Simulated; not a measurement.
# Tb2Al4Ge4, PBE: a self-consistent calculation at fixed positions

Program: an electronic-structure code (development build), plane waves with its own PAW datasets. The cell is a crystal's, with a point defect. It was generated, and needn't be a real material.

## Input

Lengths are in Å, energies in eV and positions fractional. Keys for the starting density, mixing and convergence are left out.

```yaml
crystal:
  lattice:
    - [6.267123, 3.606608, 0.071234]
    - [-2.078021, 3.587521, 0.055207]
    - [0.012595, 0.107466, 6.306441]
  atoms:
    - { symbol: Tb, position: [0.999849, 0.994429, 0.020176] }
    - { symbol: Tb, position: [0.496946, 0.532529, 0.000212] }
    - { symbol: Al, position: [0.159916, 0.520931, 0.664312] }
    - { symbol: Al, position: [0.68268, 0.974034, 0.623128] }
    - { symbol: Ge, position: [0.340231, 0.01483, 0.357947] }
    - { symbol: Al, position: [0.843754, 0.463662, 0.331308] }
    - { symbol: Ge, position: [0.172002, 0.574104, 0.230602] }
    - { symbol: Ge, position: [0.682284, 0.950492, 0.267125] }
    - { symbol: Ge, position: [0.341081, 0.012511, 0.748124] }
    - { symbol: Al, position: [0.809966, 0.540616, 0.722443] }
kpoints:
  mp_grid: { grid: [3, 4, 3], shift: [0.0, 0.0, 0.0] }
magnetization:
  spin_polarized: false
scf:
  occupations: { method: fermi_dirac }
  lower_state_search: "off"
hamiltonian:
  pseudopotentials: { kind: paw }
  xc: pbe
basis:
  ecutwfc: 420
```

## Result

- Free energy: -39206.9739 eV per cell, -3920.6974 eV per atom (its zero depends on the PAW datasets)
- Energy extrapolated to zero smearing: -39206.1505 eV per cell
- Valence electrons: 106
- k-points at the start of the run: 19
- Spin: not polarised

Electrons near each atom are the smooth valence density's integral over a sphere (radii in Å: Tb 1.40, Al 1.40, Ge 1.40). The spheres may overlap, only waves up to 11 Å⁻¹ are summed, and the values aren't ionic charges.

| Atom | Electrons |
|---|---|
| Tb 1 | 17.10 |
| Tb 2 | 17.05 |
| Al 3 | 2.17 |
| Al 4 | 2.56 |
| Ge 5 | 13.08 |
| Al 6 | 2.39 |
| Ge 7 | 13.36 |
| Ge 8 | 13.49 |
| Ge 9 | 13.29 |
| Al 10 | 2.56 |

Long-wave Fourier components of the smooth valence density, as the integral over the cell of the density times exp(-iG·r), in electrons:

| h k l | d, Å | Re | Im |
|---|---|---|---|
| 1 0 0 | 7.230 | -10.8 | -17.5 |
| 0 0 1 | 6.304 | 21.3 | -20.9 |
| 1 0 1 | 4.800 | 6.99 | -1.66 |
| 1 0 -1 | 4.705 | 2.30 | 6.32 |
| 0 1 0 | 4.145 | 20.9 | 10.6 |
| 2 0 0 | 3.615 | 2.35 | 2.99 |
| 1 -1 0 | 3.601 | 4.63 | 0.39 |
| 1 1 0 | 3.591 | 3.89 | -0.27 |
| 0 1 1 | 3.507 | -0.95 | 3.70 |
| 0 1 -1 | 3.421 | -15.7 | 3.98 |
| 1 1 1 | 3.166 | 47.5 | 6.77 |
| 2 0 1 | 3.163 | 10.5 | 3.66 |
| 0 0 2 | 3.152 | -9.01 | 5.18 |
| 1 -1 -1 | 3.145 | 9.28 | 0.87 |

This state isn't known to be the ground state. Spin polarisation was switched off, and a magnetic state may lie much lower.
